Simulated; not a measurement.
# Cu4Rb4O4Au, r2SCAN: a self-consistent calculation at fixed positions

Program: an electronic-structure code (development build), plane waves with its own PAW datasets. The cell is a crystal's, with a point defect. It was generated, and needn't be a real material.

## Input

Lengths are in Å, energies in eV and positions fractional. Keys for the starting density, mixing and convergence are left out.

```yaml
crystal:
  lattice:
    - [0.004423, -0.002647, 5.894699]
    - [4.864178, -4.860771, 2.953152]
    - [4.844087, 4.845102, -2.945891]
  atoms:
    - { symbol: Cu, position: [0.147291, 0.999445, 0.271768], spin: 1.0 }
    - { symbol: Cu, position: [0.118439, 0.741441, 0.995295], spin: 1.0 }
    - { symbol: Cu, position: [0.852327, 0.00736, 0.725989], spin: 1.0 }
    - { symbol: Cu, position: [0.865542, 0.270061, 0.996024], spin: 1.0 }
    - { symbol: Rb, position: [0.197058, 0.296264, 0.693499] }
    - { symbol: Rb, position: [0.521423, 0.308092, 0.323947] }
    - { symbol: Rb, position: [0.829567, 0.681444, 0.308746] }
    - { symbol: Rb, position: [0.489526, 0.682192, 0.692195] }
    - { symbol: O, position: [0.995096, 0.271346, 0.266902] }
    - { symbol: O, position: [0.258939, 0.750322, 0.26384] }
    - { symbol: O, position: [0.02001, 0.718059, 0.731153] }
    - { symbol: O, position: [0.730668, 0.270717, 0.726993] }
    - { symbol: Au, position: [0.684896, 0.022148, 0.980708] }
kpoints:
  mp_grid: { grid: [4, 3, 3], shift: [0.5, 0.5, 0.0] }
magnetization:
  spin_polarized: true
scf:
  occupations: { method: fermi_dirac }
hamiltonian:
  pseudopotentials: { kind: paw }
  xc: r2scan
total_charge: -1
basis:
  ecutwfc: 500
```

## Result

- Free energy: -55067.9790 eV per cell, -4235.9984 eV per atom (its zero depends on the PAW datasets)
- Energy extrapolated to zero smearing: -55067.9778 eV per cell
- Valence electrons: 156
- k-points at the start of the run: 18
- Spin: collinear, with every site's spin moment under 0.01 μB

Electrons near each atom are the smooth valence density's integral over a sphere (radii in Å: Cu 1.40, Rb 1.40, O 0.95, Au 1.40). The spheres may overlap, only waves up to 11 Å⁻¹ are summed, and the values aren't ionic charges.

| Atom | Electrons |
|---|---|
| Cu 1 | 19.46 |
| Cu 2 | 19.27 |
| Cu 3 | 19.12 |
| Cu 4 | 19.24 |
| Rb 5 | 7.51 |
| Rb 6 | 7.49 |
| Rb 7 | 7.49 |
| Rb 8 | 7.50 |
| O 9 | 5.67 |
| O 10 | 5.75 |
| O 11 | 5.65 |
| O 12 | 5.70 |
| Au 13 | 18.10 |

Long-wave Fourier components of the smooth valence density, as its integral over the cell times exp(-iG·r), in electrons:

| h k l | d, Å | Re | Im |
|---|---|---|---|
| 0 1 0 | 6.874 | 36.1 | -3.60 |
| 0 0 1 | 6.852 | 34.0 | 3.35 |
| 1 1 0 | 5.042 | 42.2 | 15.1 |
| 1 1 -1 | 5.040 | 44.3 | 14.1 |
| 1 0 0 | 5.036 | 40.3 | 15.3 |
| 1 0 -1 | 5.035 | 43.4 | 16.9 |
| 0 1 1 | 4.854 | 13.0 | -0.05 |
| 0 1 -1 | 4.852 | 10.0 | -2.06 |
| 1 2 0 | 3.501 | -8.16 | 13.1 |
| 1 2 -1 | 3.500 | -3.60 | 15.6 |
| 1 -1 -1 | 3.496 | -5.33 | 11.1 |
| 1 -1 0 | 3.495 | -15.2 | 7.61 |
| 1 1 1 | 3.494 | -13.0 | 13.1 |
| 1 1 -2 | 3.492 | -5.62 | 14.5 |

This state isn't known to be the ground state.
